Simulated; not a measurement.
# Bi8Cl8S8, PBE: a self-consistent calculation at fixed positions

Program: an electronic-structure code (development build), plane waves with its own PAW datasets. The cell is strained, with displaced atoms. It was generated, and needn't be a real material.

## Input

Lengths are in Å, energies in eV and positions fractional. Keys for the starting density, mixing and convergence are left out.

```yaml
crystal:
  lattice:
    - [7.653753, 0.090204, -0.006]
    - [0.112508, 10.336628, 4.328217]
    - [-0.006234, 0.25652, 8.023471]
  atoms:
    - { symbol: Bi, position: [0.130389, 0.144837, 0.052175] }
    - { symbol: Bi, position: [0.139479, 0.154027, 0.557143] }
    - { symbol: Bi, position: [0.870779, 0.85927, 0.449816] }
    - { symbol: Bi, position: [0.85643, 0.864447, 0.94612] }
    - { symbol: Bi, position: [0.636719, 0.366994, 0.456242] }
    - { symbol: Bi, position: [0.638815, 0.360251, 0.936241] }
    - { symbol: Bi, position: [0.364116, 0.651216, 0.046018] }
    - { symbol: Bi, position: [0.366266, 0.633933, 0.560295] }
    - { symbol: Cl, position: [0.479039, 0.785863, 0.228528] }
    - { symbol: Cl, position: [0.513675, 0.796539, 0.722762] }
    - { symbol: Cl, position: [0.509238, 0.207537, 0.270038] }
    - { symbol: Cl, position: [0.483474, 0.218175, 0.773499] }
    - { symbol: Cl, position: [0.995361, 0.722699, 0.28325] }
    - { symbol: Cl, position: [0.988581, 0.725115, 0.782675] }
    - { symbol: Cl, position: [0.026171, 0.295563, 0.237847] }
    - { symbol: Cl, position: [0.013296, 0.300018, 0.718196] }
    - { symbol: S, position: [0.757225, 0.032437, 0.111668] }
    - { symbol: S, position: [0.769693, 0.049101, 0.590803] }
    - { symbol: S, position: [0.238764, 0.963403, 0.392204] }
    - { symbol: S, position: [0.224241, 0.965812, 0.898262] }
    - { symbol: S, position: [0.270723, 0.455758, 0.387265] }
    - { symbol: S, position: [0.257492, 0.461535, 0.887128] }
    - { symbol: S, position: [0.734974, 0.530913, 0.105597] }
    - { symbol: S, position: [0.719393, 0.537009, 0.607692] }
kpoints:
  mp_grid: { grid: [3, 2, 3], shift: [0.0, 0.0, 0.0] }
magnetization:
  spin_polarized: false
scf:
  occupations: { method: fermi_dirac }
  lower_state_search: "off"
hamiltonian:
  pseudopotentials: { kind: paw }
  xc: pbe
basis:
  ecutwfc: 420
```

## Result

- Free energy: -115034.6018 eV per cell, -4793.1084 eV per atom (its zero depends on the PAW datasets)
- Energy extrapolated to zero smearing: -115034.6010 eV per cell
- Valence electrons: 224
- k-points at the start of the run: 10
- Spin: not polarised

Electrons near each atom are the smooth valence density's integral over a sphere (radii in Å: Bi 1.40, Cl 1.28, S 1.32). The spheres may overlap, only waves up to 11 Å⁻¹ are summed, and the values aren't ionic charges.

| Atom | Electrons |
|---|---|
| Bi 1 | 12.56 |
| Bi 2 | 12.60 |
| Bi 3 | 12.62 |
| Bi 4 | 12.58 |
| Bi 5 | 12.58 |
| Bi 6 | 12.58 |
| Bi 7 | 12.54 |
| Bi 8 | 12.59 |
| Cl 9 | 6.23 |
| Cl 10 | 6.19 |
| Cl 11 | 6.19 |
| Cl 12 | 6.22 |
| Cl 13 | 6.25 |
| Cl 14 | 6.26 |
| Cl 15 | 6.25 |
| Cl 16 | 6.24 |
| S 17 | 5.16 |
| S 18 | 5.13 |
| S 19 | 5.12 |
| S 20 | 5.17 |
| S 21 | 5.13 |
| S 22 | 5.15 |
| S 23 | 5.13 |
| S 24 | 5.23 |

Long-wave Fourier components of the smooth valence density, as its integral over the cell times exp(-iG·r), in electrons:

| h k l | d, Å | Re | Im |
|---|---|---|---|
| 0 1 0 | 10.191 | -0.74 | -1.12 |
| 1 0 0 | 7.652 | -0.25 | -1.08 |
| 0 1 1 | 7.621 | 3.35 | -0.45 |
| 0 0 1 | 7.301 | -1.25 | 2.44 |
| 1 1 0 | 6.189 | 31.5 | -0.34 |
| 1 -1 0 | 6.052 | 36.2 | 1.50 |
| 1 1 1 | 5.417 | -0.17 | -0.39 |
| 1 -1 -1 | 5.383 | -1.98 | -2.24 |
| 0 2 1 | 5.351 | -1.47 | -1.31 |
| 1 0 -1 | 5.311 | 1.09 | 0.92 |
| 1 0 1 | 5.255 | -0.94 | -1.44 |
| 0 2 0 | 5.096 | -25.3 | 4.62 |
| 0 1 -1 | 5.028 | 1.08 | 3.93 |
| 1 2 1 | 4.419 | 5.27 | -3.33 |

This state isn't known to be the ground state.
